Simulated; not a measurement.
# GaNb4S8, r2SCAN: a self-consistent calculation at fixed positions

Program: an electronic-structure code (development build), plane waves with its own PAW datasets. The cell is strained, with displaced atoms. It was generated, and needn't be a real material.

## Input

Lengths are in Å, energies in eV and positions fractional. Keys for the starting density, mixing and convergence are left out.

```yaml
crystal:
  lattice:
    - [0.106864, 4.656225, 4.805703]
    - [5.177892, -0.076354, 4.988921]
    - [5.175332, 4.836884, -0.073795]
  atoms:
    - { symbol: Ga, position: [0.997997, 0.996844, 0.005635] }
    - { symbol: Nb, position: [0.607117, 0.608982, 0.602651] }
    - { symbol: Nb, position: [0.172458, 0.609468, 0.609543] }
    - { symbol: Nb, position: [0.610773, 0.5904, 0.198206] }
    - { symbol: Nb, position: [0.605762, 0.187842, 0.600443] }
    - { symbol: S, position: [0.361732, 0.3772, 0.358855] }
    - { symbol: S, position: [0.900336, 0.365435, 0.369998] }
    - { symbol: S, position: [0.355387, 0.368633, 0.910326] }
    - { symbol: S, position: [0.356162, 0.90498, 0.365578] }
    - { symbol: S, position: [0.860075, 0.862754, 0.874235] }
    - { symbol: S, position: [0.404329, 0.866673, 0.856098] }
    - { symbol: S, position: [0.863207, 0.868409, 0.406582] }
    - { symbol: S, position: [0.871641, 0.394709, 0.860285] }
kpoints:
  mp_grid: { grid: [3, 3, 3], shift: [0.5, 0.0, 0.0] }
magnetization:
  spin_polarized: false
scf:
  occupations: { method: fermi_dirac, width: 0.0133 }
  lower_state_search: "off"
hamiltonian:
  pseudopotentials: { kind: paw }
  xc: r2scan
basis:
  ecutwfc: 500
```

## Result

- Free energy: -29305.8046 eV per cell, -2254.2927 eV per atom (its zero depends on the PAW datasets)
- Energy extrapolated to zero smearing: -29305.8014 eV per cell
- Valence electrons: 113
- k-points at the start of the run: 14
- Spin: not polarised

Electrons near each atom are the smooth valence density's integral over a sphere (radii in Å: Ga 1.40, Nb 1.40, S 1.32). The spheres may overlap, only waves up to 11 Å⁻¹ are summed, and the values aren't ionic charges.

| Atom | Electrons |
|---|---|
| Ga 1 | 12.25 |
| Nb 2 | 11.51 |
| Nb 3 | 11.55 |
| Nb 4 | 11.63 |
| Nb 5 | 11.51 |
| S 6 | 5.59 |
| S 7 | 5.70 |
| S 8 | 5.48 |
| S 9 | 5.51 |
| S 10 | 5.49 |
| S 11 | 5.49 |
| S 12 | 5.54 |
| S 13 | 5.51 |

Long-wave Fourier components of the smooth valence density, as the integral over the cell of the density times exp(-iG·r), in electrons:

| h k l | d, Å | Re | Im |
|---|---|---|---|
| 0 0 1 | 5.808 | -10.5 | 8.86 |
| 0 1 0 | 5.808 | -10.1 | 9.53 |
| 1 1 1 | 5.679 | -9.15 | -9.65 |
| 1 0 0 | 5.522 | -7.85 | 10.1 |
| 0 1 1 | 5.121 | 16.2 | -0.21 |
| 1 1 0 | 4.928 | 16.8 | 0.38 |
| 1 0 1 | 4.779 | 17.3 | -0.50 |
| 1 2 1 | 3.592 | 11.8 | 0.72 |
| 1 1 2 | 3.533 | 12.5 | 1.71 |
| 0 1 -1 | 3.526 | 12.9 | -1.01 |
| 1 0 -1 | 3.511 | 11.9 | -1.36 |
| 1 -1 0 | 3.456 | 11.5 | -1.08 |
| 2 1 1 | 3.343 | 11.2 | -0.60 |
| 1 2 2 | 3.079 | 15.9 | -9.81 |

This state isn't known to be the ground state.
